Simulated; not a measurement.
# O2ScRb, BLYP: a self-consistent calculation at fixed positions

Program: an electronic-structure code (development build), plane waves with its own PAW datasets. The cell is a known structure type with other elements put in, then strained and with its atoms displaced. It was generated, and needn't be a real material.

## Input

Lengths are in Å, energies in eV and positions fractional. Keys for the starting density, mixing and convergence are left out.

```yaml
crystal:
  lattice:
    - [1.720983, 3.075268, 0.077029]
    - [-1.615198, 3.014193, 0.063444]
    - [-0.009724, -1.877361, 6.354088]
  atoms:
    - { symbol: O, position: [0.222993, 0.237402, 0.674552] }
    - { symbol: O, position: [0.803329, 0.750008, 0.336625] }
    - { symbol: Sc, position: [0.500836, 0.512162, 0.494405] }
    - { symbol: Rb, position: [0.986961, 0.021656, 0.999033] }
kpoints:
  mp_grid: { grid: [6, 6, 3], shift: [0.5, 0.0, 0.0] }
magnetization:
  spin_polarized: false
scf:
  occupations: { method: fermi_dirac }
  lower_state_search: "off"
hamiltonian:
  pseudopotentials: { kind: paw }
  xc: blyp
basis:
  ecutwfc: 420
```

## Result

- Free energy: -6565.9937 eV per cell, -1641.4984 eV per atom (its zero depends on the PAW datasets)
- Energy extrapolated to zero smearing: -6565.9937 eV per cell
- Valence electrons: 32
- k-points at the start of the run: 54
- Spin: not polarised

Electrons near each atom are the smooth valence density's integral over a sphere (radii in Å: O 0.95, Sc 1.40, Rb 1.40). The spheres may overlap, only waves up to 11 Å⁻¹ are summed, and the values aren't ionic charges.

| Atom | Electrons |
|---|---|
| O 1 | 5.63 |
| O 2 | 5.66 |
| Sc 3 | 9.58 |
| Rb 4 | 7.53 |

Long-wave Fourier components of the smooth valence density, as the integral over the cell of the density times exp(-iG·r), in electrons:

| h k l | d, Å | Re | Im |
|---|---|---|---|
| 0 0 1 | 6.396 | -7.71 | -0.06 |
| 0 0 2 | 3.198 | 6.02 | 0.86 |
| 1 1 -1 | 2.982 | -0.04 | 0.46 |
| 1 0 0 | 2.946 | 0.20 | 0.18 |
| 1 1 0 | 2.938 | 1.49 | -0.35 |
| 0 1 0 | 2.856 | -1.73 | -0.05 |
| 1 0 -1 | 2.813 | 1.26 | 0.46 |
| 0 1 -1 | 2.747 | 1.78 | -1.74 |
| 1 0 1 | 2.557 | 14.6 | -0.25 |
| 1 1 -2 | 2.516 | 14.5 | -0.85 |
| 0 1 1 | 2.488 | 15.2 | -0.60 |
| 1 1 1 | 2.439 | 3.32 | -0.33 |
| 1 0 -2 | 2.316 | 2.82 | 0.50 |
| 0 1 -2 | 2.286 | 3.68 | 0.98 |

This state isn't known to be the ground state.
